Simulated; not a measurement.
# O2IrNa, PBE with spin-orbit coupling: a self-consistent calculation at fixed positions

Program: an electronic-structure code (development build), plane waves with its own PAW datasets. The cell is a known structure type with other elements put in, then strained and with its atoms displaced. It was generated, and needn't be a real material.

## Input

Lengths are in Å, energies in eV and positions fractional. Keys for the starting density, mixing and convergence are left out.

```yaml
crystal:
  lattice:
    - [0.000131, 2.894426, 0.009098]
    - [2.750229, -1.447091, 0.019215]
    - [-0.776604, 1.430523, -5.285116]
  atoms:
    - { symbol: O, position: [0.282433, 0.711194, 0.200289] }
    - { symbol: O, position: [0.658841, 0.178992, 0.792558] }
    - { symbol: Ir, position: [0.965605, 0.931404, 0.974023], spin: 1, spin_axis: [-0.14043, 0.25868, -0.9557] }
    - { symbol: Na, position: [0.485673, 0.494148, 0.49285] }
kpoints:
  mp_grid: { grid: [7, 7, 4], shift: [0.0, 0.0, 0.5] }
magnetization:
  noncollinear: true
  spin_orbit: true
scf:
  occupations: { method: fermi_dirac }
hamiltonian:
  pseudopotentials: { kind: paw_fr }
  xc: pbe
basis:
  ecutwfc: 420
```

## Result

- Free energy: -14586.1477 eV per cell, -3646.5369 eV per atom (its zero depends on the PAW datasets)
- Energy extrapolated to zero smearing: -14586.1449 eV per cell
- Valence electrons: 38
- k-points at the start of the run: 196
- Spin: spinor wavefunctions, with every site's spin moment under 0.01 μB

Electrons near each atom are the smooth valence density's integral over a sphere (radii in Å: O 0.95, Ir 1.40, Na 1.40). The spheres may overlap, only waves up to 11 Å⁻¹ are summed, and the values aren't ionic charges.

| Atom | Electrons |
|---|---|
| O 1 | 5.74 |
| O 2 | 5.85 |
| Ir 3 | 16.68 |
| Na 4 | 8.57 |

Long-wave Fourier components of the smooth valence density, as its integral over the cell times exp(-iG·r), in electrons:

| h k l | d, Å | Re | Im |
|---|---|---|---|
| 0 0 1 | 5.283 | 9.04 | 1.96 |
| 0 1 0 | 2.718 | 2.57 | 3.85 |
| 0 0 2 | 2.641 | 7.55 | 3.04 |
| 0 1 -1 | 2.584 | 7.41 | -0.17 |
| 1 0 0 | 2.528 | -0.97 | 0.66 |
| 1 -1 1 | 2.523 | 2.09 | -1.02 |
| 1 -1 0 | 2.447 | 6.55 | -0.20 |
| 1 0 1 | 2.439 | 5.93 | 2.20 |
| 0 1 1 | 2.278 | 18.1 | 6.99 |
| 1 0 -1 | 2.148 | 17.2 | 1.41 |
| 1 -1 2 | 2.137 | 18.2 | 0.81 |
| 0 1 -2 | 2.059 | -3.03 | -0.23 |
| 1 -1 -1 | 2.006 | -3.13 | -1.60 |
| 1 0 2 | 1.995 | -1.34 | 1.79 |

This state isn't known to be the ground state.
